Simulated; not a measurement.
# TiRu, PBE: a self-consistent calculation at fixed positions

Program: an electronic-structure code (development build), plane waves with its own PAW datasets. The cell matches entry 1527977 of the Crystallography Open Database, at 0.986 times its volume per atom.

## Input

Lengths are in Å, energies in eV and positions fractional. Keys for the starting density, mixing and convergence are left out.

```yaml
crystal:
  lattice:
    - [3.053038, 0.0, 0.0]
    - [0.0, 3.053038, 0.0]
    - [0.0, 0.0, 3.053038]
  atoms:
    - { symbol: Ti, position: [0.5, 0.5, 0.5] }
    - { symbol: Ru, position: [0.0, 0.0, 0.0] }
kpoints:
  mp_grid: { grid: [6, 6, 6], shift: [0.5, 0.5, 0.5] }
magnetization:
  spin_polarized: false
scf:
  occupations: { method: fermi_dirac, width: 0.0346 }
  lower_state_search: "off"
hamiltonian:
  pseudopotentials: { kind: paw }
  xc: pbe
basis:
  ecutwfc: 420
```

## Result

- Free energy: -8379.8321 eV per cell, -4189.9161 eV per atom (its zero depends on the PAW datasets)
- Energy extrapolated to zero smearing: -8379.8292 eV per cell
- Valence electrons: 28
- k-points at the start of the run: 10
- Spin: not polarised

Electrons near each atom are the smooth valence density's integral over a sphere (radii in Å: Ti 1.40, Ru 1.40). The spheres may overlap, only waves up to 11 Å⁻¹ are summed, and the values aren't ionic charges.

| Atom | Electrons |
|---|---|
| Ti 1 | 11.29 |
| Ru 2 | 15.36 |

Long-wave Fourier components of the smooth valence density, as its integral over the cell times exp(-iG·r), in electrons:

| h k l | d, Å | Re | Im |
|---|---|---|---|
| 0 0 1 | 3.053 | 2.42 | 0.00 |
| 0 1 0 | 3.053 | 2.42 | 0.00 |
| 1 0 0 | 3.053 | 2.42 | 0.00 |
| 0 1 1 | 2.159 | 11.7 | 0.00 |
| 0 1 -1 | 2.159 | 11.7 | 0.00 |
| 1 0 1 | 2.159 | 11.7 | 0.00 |
| 1 0 -1 | 2.159 | 11.7 | 0.00 |
| 1 1 0 | 2.159 | 11.7 | 0.00 |
| 1 -1 0 | 2.159 | 11.7 | 0.00 |
| 1 1 1 | 1.763 | 0.52 | 0.00 |
| 1 1 -1 | 1.763 | 0.52 | 0.00 |
| 1 -1 1 | 1.763 | 0.52 | 0.00 |
| 1 -1 -1 | 1.763 | 0.52 | 0.00 |
| 0 0 2 | 1.526 | 6.29 | 0.00 |

This state isn't known to be the ground state.
